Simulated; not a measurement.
# Eu2As2Mn2F2, PBE: a self-consistent calculation at fixed positions

Program: an electronic-structure code (development build), plane waves with its own PAW datasets. The cell is disordered. It was generated, and needn't be a real material.

## Input

Lengths are in Å, energies in eV and positions fractional. Keys for the starting density, mixing and convergence are left out.

```yaml
crystal:
  lattice:
    - [6.437654, -1.977062, 0.885001]
    - [0.252197, 4.558035, -1.283039]
    - [0.314092, 0.289046, 5.368893]
  atoms:
    - { symbol: Eu, position: [0.193594, 0.862359, 0.334555] }
    - { symbol: Eu, position: [0.660626, 0.569479, 0.400344] }
    - { symbol: As, position: [0.190151, 0.217857, 0.919917] }
    - { symbol: As, position: [0.522737, 0.098075, 0.715925] }
    - { symbol: Mn, position: [0.926356, 0.290715, 0.650686] }
    - { symbol: Mn, position: [0.84721, 0.823386, 0.909634] }
    - { symbol: F, position: [0.454691, 0.518296, 0.028644] }
    - { symbol: F, position: [0.528208, 0.886777, 0.015275] }
kpoints:
  mp_grid: { grid: [3, 4, 4], shift: [0.5, 0.5, 0.5] }
magnetization:
  spin_polarized: false
scf:
  occupations: { method: fermi_dirac }
  lower_state_search: "off"
hamiltonian:
  pseudopotentials: { kind: paw }
  xc: pbe
basis:
  ecutwfc: 420
```

## Result

- Free energy: -36641.2434 eV per cell, -4580.1554 eV per atom (its zero depends on the PAW datasets)
- Energy extrapolated to zero smearing: -36640.3125 eV per cell
- Valence electrons: 108
- k-points at the start of the run: 24
- Spin: not polarised

Electrons near each atom are the smooth valence density's integral over a sphere (radii in Å: Eu 1.40, As 1.40, Mn 1.40, F 0.96). The spheres may overlap, only waves up to 11 Å⁻¹ are summed, and the values aren't ionic charges.

| Atom | Electrons |
|---|---|
| Eu 1 | 14.69 |
| Eu 2 | 14.75 |
| As 3 | 14.11 |
| As 4 | 14.11 |
| Mn 5 | 14.18 |
| Mn 6 | 14.15 |
| F 7 | 6.76 |
| F 8 | 6.73 |

Long-wave Fourier components of the smooth valence density, as its integral over the cell times exp(-iG·r), in electrons:

| h k l | d, Å | Re | Im |
|---|---|---|---|
| 1 0 0 | 6.503 | -3.74 | 4.69 |
| 0 0 1 | 5.222 | 6.67 | 15.2 |
| 0 1 0 | 4.499 | 10.2 | -0.23 |
| 1 0 1 | 4.333 | -13.0 | -3.21 |
| 1 -1 0 | 4.194 | 11.2 | -6.17 |
| 1 0 -1 | 3.853 | 6.98 | -12.7 |
| 0 1 -1 | 3.757 | -16.8 | -7.58 |
| 1 -1 1 | 3.747 | 9.56 | 7.09 |
| 1 1 0 | 3.347 | -7.82 | -15.6 |
| 2 0 0 | 3.252 | 3.10 | -6.13 |
| 0 1 1 | 3.142 | 31.7 | 13.2 |
| 2 -1 0 | 2.994 | 1.51 | 9.01 |
| 1 -1 -1 | 2.939 | 31.3 | 16.4 |
| 2 0 1 | 2.921 | -14.2 | 25.0 |

This state isn't known to be the ground state.
